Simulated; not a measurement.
# Zn2F8Cs2, r2SCAN: a self-consistent calculation at fixed positions

Program: an electronic-structure code (development build), plane waves with its own PAW datasets. The cell is a known structure type with other elements put in, then strained and with its atoms displaced. It was generated, and needn't be a real material.

## Input

Lengths are in Å, energies in eV and positions fractional. Keys for the starting density, mixing and convergence are left out.

```yaml
crystal:
  lattice:
    - [-0.00026, 5.744763, -0.086282]
    - [5.645432, -0.00026, -0.065897]
    - [2.890748, 2.9615, -5.92908]
  atoms:
    - { symbol: Zn, position: [0.995528, 0.99503, 0.002242] }
    - { symbol: Zn, position: [0.749073, 0.24283, 0.506388] }
    - { symbol: F, position: [0.258006, 0.331748, 0.817804] }
    - { symbol: F, position: [0.101076, 0.176937, 0.315339] }
    - { symbol: F, position: [0.927965, 0.831975, 0.824238] }
    - { symbol: F, position: [0.567206, 0.504346, 0.3045] }
    - { symbol: F, position: [0.479628, 0.88164, 0.691832] }
    - { symbol: F, position: [0.634832, 0.043041, 0.200606] }
    - { symbol: F, position: [0.820279, 0.435761, 0.682195] }
    - { symbol: F, position: [0.175401, 0.76102, 0.177675] }
    - { symbol: Cs, position: [0.502853, 0.491039, 0.002275] }
    - { symbol: Cs, position: [0.259189, 0.745969, 0.507932] }
kpoints:
  mp_grid: { grid: [4, 4, 3], shift: [0.0, 0.0, 0.0] }
magnetization:
  spin_polarized: false
scf:
  occupations: { method: tetrahedron }
  lower_state_search: "off"
hamiltonian:
  pseudopotentials: { kind: paw }
  xc: r2scan
basis:
  ecutwfc: 500
```

## Result

- Free energy: -24499.9735 eV per cell, -2041.6645 eV per atom (its zero depends on the PAW datasets)
- Valence electrons: 98
- k-points at the start of the run: 26
- Spin: not polarised

Electrons near each atom are the smooth valence density's integral over a sphere (radii in Å: Zn 1.40, F 0.96, Cs 1.40). The spheres may overlap, only waves up to 11 Å⁻¹ are summed, and the values aren't ionic charges.

| Atom | Electrons |
|---|---|
| Zn 1 | 11.19 |
| Zn 2 | 10.84 |
| F 3 | 6.69 |
| F 4 | 6.68 |
| F 5 | 6.69 |
| F 6 | 6.65 |
| F 7 | 6.68 |
| F 8 | 6.68 |
| F 9 | 6.65 |
| F 10 | 6.67 |
| Cs 11 | 6.72 |
| Cs 12 | 6.73 |

Long-wave Fourier components of the smooth valence density, as its integral over the cell times exp(-iG·r), in electrons:

| h k l | d, Å | Re | Im |
|---|---|---|---|
| 0 0 1 | 5.850 | 0.75 | 0.09 |
| 1 0 1 | 5.218 | 5.19 | -4.16 |
| 0 1 1 | 5.131 | 5.35 | 4.50 |
| 1 0 0 | 5.095 | 3.64 | 3.76 |
| 0 1 0 | 5.038 | 6.50 | -3.24 |
| 1 -1 0 | 4.027 | 1.73 | -0.25 |
| 1 1 1 | 4.024 | 0.62 | 0.11 |
| 1 1 2 | 3.376 | 22.5 | 0.48 |
| 1 -1 1 | 3.324 | 26.4 | -2.34 |
| 1 -1 -1 | 3.310 | 23.2 | -0.94 |
| 1 0 2 | 3.273 | 12.5 | 11.1 |
| 1 1 0 | 3.258 | 22.8 | -1.07 |
| 0 1 2 | 3.244 | 11.5 | -9.22 |
| 1 0 -1 | 3.182 | 11.1 | -11.4 |

This state isn't known to be the ground state.
